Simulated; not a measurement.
# K4Cl4, r2SCAN: a self-consistent calculation at fixed positions

Program: an electronic-structure code (development build), plane waves with its own PAW datasets. The cell is strained, with displaced atoms. It was generated, and needn't be a real material.

## Input

Lengths are in Å, energies in eV and positions fractional. Keys for the starting density, mixing and convergence are left out.

```yaml
crystal:
  lattice:
    - [-3.060177, 3.007734, 6.201156]
    - [3.005049, -3.248541, 6.293995]
    - [3.051317, 3.146841, -0.073984]
  atoms:
    - { symbol: K, position: [0.062578, 0.93272, 0.010384] }
    - { symbol: K, position: [0.995451, 0.464419, 0.53077] }
    - { symbol: K, position: [0.515666, 0.017462, 0.501827] }
    - { symbol: K, position: [0.494578, 0.47898, 0.990405] }
    - { symbol: Cl, position: [0.177148, 0.27482, 0.016277] }
    - { symbol: Cl, position: [0.232055, 0.770959, 0.47635] }
    - { symbol: Cl, position: [0.758684, 0.230724, 0.525728] }
    - { symbol: Cl, position: [0.756522, 0.732186, 0.036224] }
kpoints:
  mp_grid: { grid: [3, 3, 4], shift: [0.5, 0.0, 0.5] }
magnetization:
  spin_polarized: false
scf:
  occupations: { method: cold, width: 0.0155 }
  lower_state_search: "off"
hamiltonian:
  pseudopotentials: { kind: paw }
  xc: r2scan
basis:
  ecutwfc: 500
```

## Result

- Free energy: -10520.5939 eV per cell, -1315.0742 eV per atom (its zero depends on the PAW datasets)
- Energy extrapolated to zero smearing: -10520.5939 eV per cell
- Valence electrons: 64
- k-points at the start of the run: 18
- Spin: not polarised

Electrons near each atom are the smooth valence density's integral over a sphere (radii in Å: K 1.40, Cl 1.28). The spheres may overlap, only waves up to 11 Å⁻¹ are summed, and the values aren't ionic charges.

| Atom | Electrons |
|---|---|
| K 1 | 7.95 |
| K 2 | 7.91 |
| K 3 | 7.84 |
| K 4 | 7.82 |
| Cl 5 | 6.28 |
| Cl 6 | 6.30 |
| Cl 7 | 6.25 |
| Cl 8 | 6.24 |

Long-wave Fourier components of the smooth valence density, as its integral over the cell times exp(-iG·r), in electrons:

| h k l | d, Å | Re | Im |
|---|---|---|---|
| 0 1 0 | 7.212 | -0.57 | -0.36 |
| 1 0 0 | 7.076 | 3.69 | -1.52 |
| 1 1 0 | 6.244 | 0.56 | -0.87 |
| 0 0 1 | 4.379 | 0.05 | -0.36 |
| 1 -1 0 | 4.354 | -2.74 | -2.34 |
| 0 1 -1 | 3.819 | -5.63 | 5.16 |
| 1 2 0 | 3.786 | 1.11 | 5.58 |
| 1 0 1 | 3.734 | 0.11 | -2.81 |
| 2 1 0 | 3.726 | -3.01 | -7.99 |
| 1 0 -1 | 3.714 | 2.09 | -2.95 |
| 0 1 1 | 3.672 | -0.56 | 1.94 |
| 1 1 -1 | 3.643 | 5.43 | -0.81 |
| 0 2 0 | 3.606 | 3.19 | 7.64 |
| 2 0 0 | 3.538 | 5.54 | -8.14 |

This state isn't known to be the ground state.
